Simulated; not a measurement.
# K2Sn2Sb2, PBE: a self-consistent calculation at fixed positions

Program: an electronic-structure code (development build), plane waves with its own PAW datasets. The cell is strained, with displaced atoms. It was generated, and needn't be a real material.

## Input

Lengths are in Å, energies in eV and positions fractional. Keys for the starting density, mixing and convergence are left out.

```yaml
crystal:
  lattice:
    - [2.285118, 3.943623, -0.002076]
    - [-2.078002, 3.824045, 0.056176]
    - [-0.175973, 0.094358, 11.963424]
  atoms:
    - { symbol: K, position: [0.315773, 0.402746, 0.705005] }
    - { symbol: K, position: [0.614376, 0.683512, 0.19977] }
    - { symbol: Sn, position: [0.953903, 0.995267, 0.004982] }
    - { symbol: Sn, position: [0.980672, 0.010716, 0.49819] }
    - { symbol: Sb, position: [0.311259, 0.337127, 0.399885] }
    - { symbol: Sb, position: [0.752067, 0.607631, 0.869614] }
kpoints:
  mp_grid: { grid: [5, 5, 2], shift: [0.0, 0.5, 0.5] }
magnetization:
  spin_polarized: false
scf:
  occupations: { method: fermi_dirac }
  lower_state_search: "off"
hamiltonian:
  pseudopotentials: { kind: paw }
  xc: pbe
basis:
  ecutwfc: 420
```

## Result

- Free energy: -28093.9784 eV per cell, -4682.3297 eV per atom (its zero depends on the PAW datasets)
- Energy extrapolated to zero smearing: -28093.9626 eV per cell
- Valence electrons: 76
- k-points at the start of the run: 25
- Spin: not polarised

Electrons near each atom are the smooth valence density's integral over a sphere (radii in Å: K 1.40, Sn 1.40, Sb 1.40). The spheres may overlap, only waves up to 11 Å⁻¹ are summed, and the values aren't ionic charges.

| Atom | Electrons |
|---|---|
| K 1 | 7.91 |
| K 2 | 7.86 |
| Sn 3 | 12.21 |
| Sn 4 | 12.30 |
| Sb 5 | 13.22 |
| Sb 6 | 13.17 |

Long-wave Fourier components of the smooth valence density, as its integral over the cell times exp(-iG·r), in electrons:

| h k l | d, Å | Re | Im |
|---|---|---|---|
| 0 0 1 | 11.959 | -1.55 | 1.59 |
| 0 0 2 | 5.979 | 14.5 | 16.2 |
| 0 0 3 | 3.986 | -5.41 | -5.11 |
| 1 0 0 | 3.890 | 8.35 | 3.13 |
| 1 1 0 | 3.879 | 3.04 | 4.14 |
| 1 0 -1 | 3.719 | 6.47 | 15.2 |
| 0 1 0 | 3.714 | -1.67 | -0.70 |
| 1 1 1 | 3.707 | -0.24 | -14.2 |
| 1 0 1 | 3.680 | -2.12 | 23.0 |
| 1 1 -1 | 3.673 | -0.20 | -12.1 |
| 0 1 1 | 3.579 | -2.11 | 9.53 |
| 0 1 -1 | 3.515 | 0.98 | 20.0 |
| 1 0 -2 | 3.287 | 22.6 | 1.69 |
| 1 1 2 | 3.278 | 17.9 | -4.67 |

This state isn't known to be the ground state.
